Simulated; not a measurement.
# Na8Cl7S, r2SCAN: a self-consistent calculation at fixed positions

Program: an electronic-structure code (development build), plane waves with its own PAW datasets. The cell is a crystal's, with a point defect. It was generated, and needn't be a real material.

## Input

Lengths are in Å, energies in eV and positions fractional. Keys for the starting density, mixing and convergence are left out.

```yaml
crystal:
  lattice:
    - [0.0, 5.68599253, 5.68599253]
    - [5.68599253, 0.0, 5.68599253]
    - [5.68599253, 5.68599253, 0.0]
  atoms:
    - { symbol: Na, position: [0.0, 0.0, 0.0] }
    - { symbol: Na, position: [0.0, 0.0, 0.5] }
    - { symbol: Na, position: [0.0, 0.5, 0.0] }
    - { symbol: Na, position: [0.0, 0.5, 0.5] }
    - { symbol: Na, position: [0.5, 0.0, 0.0] }
    - { symbol: Na, position: [0.5, 0.0, 0.5] }
    - { symbol: Na, position: [0.5, 0.5, 0.0] }
    - { symbol: Na, position: [0.5, 0.5, 0.5] }
    - { symbol: Cl, position: [0.25, 0.25, 0.25] }
    - { symbol: Cl, position: [0.25, 0.25, 0.75] }
    - { symbol: Cl, position: [0.25, 0.75, 0.25] }
    - { symbol: Cl, position: [0.25, 0.75, 0.75] }
    - { symbol: Cl, position: [0.75, 0.25, 0.25] }
    - { symbol: Cl, position: [0.75, 0.25, 0.75] }
    - { symbol: Cl, position: [0.75, 0.75, 0.25] }
    - { symbol: S, position: [0.75, 0.75, 0.75], spin: 1.0 }
kpoints:
  mp_grid: { grid: [3, 3, 3], shift: [0.0, 0.0, 0.0] }
magnetization:
  spin_polarized: true
scf:
  occupations: { method: fermi_dirac }
hamiltonian:
  pseudopotentials: { kind: paw }
  xc: r2scan
basis:
  ecutwfc: 500
```

## Result

- Free energy: -20429.3292 eV per cell, -1276.8331 eV per atom (its zero depends on the PAW datasets)
- Energy extrapolated to zero smearing: -20429.3147 eV per cell
- Valence electrons: 127
- k-points at the start of the run: 14 (the crystal's symmetry wasn't imposed)
- Spin: collinear
- Total spin moment of the cell: about 1.0 μB

Electrons near each atom are the smooth valence density's integral over a sphere (radii in Å: Na 1.40, Cl 1.28, S 1.32). The spheres may overlap, only waves up to 11 Å⁻¹ are summed, and the values aren't ionic charges. The spin moments are the program's own, from other spheres that don't overlap.

| Atom | Electrons | Spin moment, μB |
|---|---|---|
| Na 1 | 8.23 | 0.00 |
| Na 2 | 8.25 | 0.00 |
| Na 3 | 8.25 | 0.00 |
| Na 4 | 8.23 | 0.01 |
| Na 5 | 8.23 | 0.01 |
| Na 6 | 8.25 | 0.00 |
| Na 7 | 8.25 | 0.00 |
| Na 8 | 8.23 | 0.00 |
| Cl 9 | 6.25 | 0.00 |
| Cl 10 | 6.25 | 0.02 |
| Cl 11 | 6.25 | 0.02 |
| Cl 12 | 6.25 | 0.00 |
| Cl 13 | 6.25 | 0.00 |
| Cl 14 | 6.25 | 0.02 |
| Cl 15 | 6.25 | 0.02 |
| S 16 | 5.11 | 0.68 |

Long-wave Fourier components of the smooth valence density, as its integral over the cell times exp(-iG·r), in electrons:

| h k l | d, Å | Re | Im |
|---|---|---|---|
| 0 0 1 | 6.566 | 0.00 | -1.03 |
| 0 1 0 | 6.566 | 0.00 | -1.03 |
| 1 0 0 | 6.566 | 0.00 | -1.03 |
| 1 1 1 | 6.566 | 0.00 | 1.03 |
| 0 1 1 | 5.686 | 0.87 | 0.00 |
| 1 0 1 | 5.686 | 1.11 | 0.00 |
| 1 1 0 | 5.686 | 1.11 | 0.00 |
| 0 1 -1 | 4.021 | -1.13 | 0.00 |
| 1 0 -1 | 4.021 | -0.97 | 0.00 |
| 1 1 2 | 4.021 | -0.98 | 0.00 |
| 1 -1 0 | 4.021 | -0.97 | 0.00 |
| 1 2 1 | 4.021 | -0.98 | 0.00 |
| 2 1 1 | 4.021 | -1.13 | 0.00 |
| 0 1 2 | 3.429 | 0.00 | 0.80 |

This state isn't known to be the ground state.
